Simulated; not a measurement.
# H2Se4Nb2, r2SCAN with spin-orbit coupling: a self-consistent calculation at fixed positions

Program: an electronic-structure code (development build), plane waves with its own PAW datasets. The cell is a known structure type with other elements put in, at an estimated volume. It was generated, and needn't be a real material.

## Input

Lengths are in Å, energies in eV and positions fractional. Keys for the starting density, mixing and convergence are left out.

```yaml
crystal:
  lattice:
    - [3.104952, 0.0, 0.0]
    - [-1.552476, 2.688969, 0.0]
    - [0.0, 0.0, 15.20356]
  atoms:
    - { symbol: H, position: [0.0, 0.0, 0.0] }
    - { symbol: H, position: [0.0, 0.0, 0.5] }
    - { symbol: Se, position: [0.3333, 0.6667, 0.152] }
    - { symbol: Se, position: [0.6666, 0.3333, 0.652] }
    - { symbol: Se, position: [0.3333, 0.6667, 0.348] }
    - { symbol: Se, position: [0.6667, 0.3334, 0.848] }
    - { symbol: Nb, position: [0.0, 0.0, 0.25], spin: 1, spin_axis: [0.0, 0.0, 1.0] }
    - { symbol: Nb, position: [0.0, 0.0, 0.75], spin: 1, spin_axis: [0.0, 0.0, 1.0] }
kpoints:
  mp_grid: { grid: [7, 7, 2], shift: [0.0, 0.0, 0.0] }
magnetization:
  noncollinear: true
  spin_orbit: true
scf:
  occupations: { method: fermi_dirac }
hamiltonian:
  pseudopotentials: { kind: paw_fr }
  xc: r2scan
basis:
  ecutwfc: 500
```

## Result

- Free energy: -31043.0295 eV per cell, -3880.3787 eV per atom (its zero depends on the PAW datasets)
- Energy extrapolated to zero smearing: -31042.9670 eV per cell
- Valence electrons: 92
- k-points at the start of the run: 56
- Spin: spinor wavefunctions
- Total spin moment of the cell: about (0.0, 0.0, 1.6) μB

Electrons near each atom are the smooth valence density's integral over a sphere (radii in Å: H 0.66, Se 1.40, Nb 1.40). The spheres may overlap, only waves up to 11 Å⁻¹ are summed, and the values aren't ionic charges. The spin moments are the program's own, under a smooth weight round each atom that overlaps its neighbours', so an atom can show some of a neighbour's spin and they needn't add up to the total.

| Atom | Electrons | Spin moment (x, y, z), μB |
|---|---|---|
| H 1 | 0.46 | 0.00, 0.00, 0.66 |
| H 2 | 0.46 | 0.00, 0.00, 0.66 |
| Se 3 | 15.77 | 0.00, 0.00, 0.00 |
| Se 4 | 15.77 | 0.00, 0.00, 0.00 |
| Se 5 | 15.77 | 0.00, 0.00, 0.00 |
| Se 6 | 15.77 | 0.00, 0.00, 0.00 |
| Nb 7 | 12.46 | 0.00, 0.00, 0.00 |
| Nb 8 | 12.46 | 0.00, 0.00, 0.00 |

Long-wave Fourier components of the smooth valence density, as its integral over the cell times exp(-iG·r), in electrons:

| h k l | d, Å | Re | Im |
|---|---|---|---|
| 0 0 2 | 7.602 | -41.1 | 0.00 |
| 0 0 4 | 3.801 | -20.0 | 0.00 |
| 1 0 0 | 2.689 | -7.13 | 0.00 |
| 0 1 0 | 2.689 | -7.13 | 0.00 |
| 1 -1 0 | 2.689 | -7.14 | -0.01 |
| 1 0 1 | 2.648 | -28.4 | 0.00 |
| 1 0 -1 | 2.648 | 28.4 | 0.01 |
| 0 1 1 | 2.648 | 28.4 | 0.00 |
| 0 1 -1 | 2.648 | -28.4 | 0.01 |
| 1 -1 1 | 2.648 | 28.4 | 0.01 |
| 1 -1 -1 | 2.648 | -28.4 | -0.01 |
| 0 1 2 | 2.535 | -3.71 | -0.01 |
| 0 1 -2 | 2.535 | -3.71 | 0.00 |
| 1 0 2 | 2.535 | -3.71 | 0.01 |

This state isn't known to be the ground state.
